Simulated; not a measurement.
# Cl6K2Ti, r2SCAN: a self-consistent calculation at fixed positions

Program: an electronic-structure code (development build), plane waves with its own PAW datasets. The cell is strained, with displaced atoms. It was generated, and needn't be a real material.

## Input

Lengths are in Å, energies in eV and positions fractional. Keys for the starting density, mixing and convergence are left out.

```yaml
crystal:
  lattice:
    - [-0.149956, 5.222753, 4.916735]
    - [4.931167, -0.035136, 4.801915]
    - [4.900776, 5.077542, -0.004745]
  atoms:
    - { symbol: Cl, position: [0.763674, 0.225881, 0.277457] }
    - { symbol: Cl, position: [0.265462, 0.747452, 0.236238] }
    - { symbol: Cl, position: [0.213725, 0.808335, 0.736136] }
    - { symbol: Cl, position: [0.774242, 0.232577, 0.75187] }
    - { symbol: Cl, position: [0.237604, 0.22738, 0.779447] }
    - { symbol: Cl, position: [0.752104, 0.765904, 0.233717] }
    - { symbol: K, position: [0.29402, 0.260443, 0.242754] }
    - { symbol: K, position: [0.737708, 0.759614, 0.762966] }
    - { symbol: Ti, position: [0.984518, 0.028549, 0.975653] }
kpoints:
  mp_grid: { grid: [3, 3, 3], shift: [0.5, 0.0, 0.5] }
magnetization:
  spin_polarized: false
scf:
  occupations: { method: gaussian, width: 0.0397 }
  lower_state_search: "off"
hamiltonian:
  pseudopotentials: { kind: paw }
  xc: r2scan
basis:
  ecutwfc: 500
```

## Result

- Free energy: -12108.4745 eV per cell, -1345.3861 eV per atom (its zero depends on the PAW datasets)
- Energy extrapolated to zero smearing: -12108.4745 eV per cell
- Valence electrons: 72
- k-points at the start of the run: 14
- Spin: not polarised

Electrons near each atom are the smooth valence density's integral over a sphere (radii in Å: Cl 1.28, K 1.40, Ti 1.40). The spheres may overlap, only waves up to 11 Å⁻¹ are summed, and the values aren't ionic charges.

| Atom | Electrons |
|---|---|
| Cl 1 | 6.20 |
| Cl 2 | 6.19 |
| Cl 3 | 6.25 |
| Cl 4 | 6.26 |
| Cl 5 | 6.26 |
| Cl 6 | 6.22 |
| K 7 | 7.78 |
| K 8 | 7.78 |
| Ti 9 | 10.97 |

Long-wave Fourier components of the smooth valence density, as its integral over the cell times exp(-iG·r), in electrons:

| h k l | d, Å | Re | Im |
|---|---|---|---|
| 1 0 0 | 5.933 | 10.1 | 1.28 |
| 0 1 0 | 5.750 | 14.7 | -1.85 |
| 0 0 1 | 5.714 | 11.5 | 1.25 |
| 1 1 1 | 5.702 | 11.9 | 0.28 |
| 1 0 1 | 5.164 | 6.21 | 5.24 |
| 0 1 1 | 4.988 | 6.91 | 3.42 |
| 1 1 0 | 4.860 | 7.10 | -0.22 |
| 1 -1 0 | 3.652 | 11.4 | 2.15 |
| 2 1 1 | 3.578 | 9.73 | -0.86 |
| 1 1 2 | 3.526 | 10.3 | 0.25 |
| 1 0 -1 | 3.523 | 10.5 | -4.37 |
| 0 1 -1 | 3.502 | 9.99 | -4.36 |
| 1 2 1 | 3.440 | 10.7 | -1.98 |
| 2 0 1 | 3.144 | 11.9 | 2.44 |

This state isn't known to be the ground state.
